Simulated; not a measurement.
# Cs2F6Co, a composed functional: a self-consistent calculation at fixed positions

Program: an electronic-structure code (development build), plane waves with its own PAW datasets. The cell is strained, with displaced atoms. It was generated, and needn't be a real material.

## Input

Lengths are in Å, energies in eV and positions fractional. Keys for the starting density, mixing and convergence are left out.

```yaml
crystal:
  lattice:
    - [0.111563, 4.304547, 4.245638]
    - [4.605407, -0.094693, 4.451895]
    - [4.566548, 4.471944, -0.055834]
  atoms:
    - { symbol: Cs, position: [0.231193, 0.256733, 0.229213] }
    - { symbol: Cs, position: [0.741443, 0.769599, 0.720031] }
    - { symbol: F, position: [0.814513, 0.215101, 0.176805] }
    - { symbol: F, position: [0.193702, 0.789446, 0.207632] }
    - { symbol: F, position: [0.218903, 0.776037, 0.808973] }
    - { symbol: F, position: [0.792641, 0.197043, 0.789091] }
    - { symbol: F, position: [0.196764, 0.198972, 0.810473] }
    - { symbol: F, position: [0.795584, 0.808394, 0.206147] }
    - { symbol: Co, position: [0.986562, 0.996599, 0.018347] }
kpoints:
  mp_grid: { grid: [4, 4, 4], shift: [0.0, 0.5, 0.5] }
magnetization:
  spin_polarized: false
scf:
  occupations: { method: cold, width: 0.0771 }
  lower_state_search: "off"
hamiltonian:
  pseudopotentials: { kind: paw }
  xc: { exchange: { b88: 0.88, pbe: 0.12 }, correlation: pbe }
basis:
  ecutwfc: 420
```

## Result

- Free energy: -21376.3499 eV per cell, -2375.1500 eV per atom (its zero depends on the PAW datasets)
- Energy extrapolated to zero smearing: -21376.3490 eV per cell
- Valence electrons: 77
- k-points at the start of the run: 32
- Spin: not polarised

Electrons near each atom are the smooth valence density's integral over a sphere (radii in Å: Cs 1.40, F 0.96, Co 1.39). The spheres may overlap, only waves up to 11 Å⁻¹ are summed, and the values aren't ionic charges.

| Atom | Electrons |
|---|---|
| Cs 1 | 6.71 |
| Cs 2 | 6.71 |
| F 3 | 6.73 |
| F 4 | 6.71 |
| F 5 | 6.65 |
| F 6 | 6.66 |
| F 7 | 6.69 |
| F 8 | 6.77 |
| Co 9 | 19.09 |

Long-wave Fourier components of the smooth valence density, as the integral over the cell of the density times exp(-iG·r), in electrons:

| h k l | d, Å | Re | Im |
|---|---|---|---|
| 0 1 0 | 5.266 | 26.0 | 0.39 |
| 0 0 1 | 5.204 | 27.1 | -1.58 |
| 1 1 1 | 5.112 | 25.9 | -0.19 |
| 1 0 0 | 4.945 | 26.7 | 1.05 |
| 0 1 1 | 4.528 | 18.5 | -3.19 |
| 1 0 1 | 4.429 | 18.5 | -4.66 |
| 1 1 0 | 4.369 | 18.9 | 1.56 |
| 0 1 -1 | 3.208 | 11.7 | -0.67 |
| 1 2 1 | 3.200 | 11.8 | 2.94 |
| 1 1 2 | 3.195 | 12.0 | -1.72 |
| 1 -1 0 | 3.138 | 11.1 | 3.72 |
| 1 0 -1 | 3.091 | 12.4 | 2.92 |
| 2 1 1 | 3.021 | 11.2 | -0.12 |
| 0 2 1 | 2.744 | 11.0 | -1.67 |

This state isn't known to be the ground state. Spin polarisation was switched off, and a magnetic state may lie much lower.
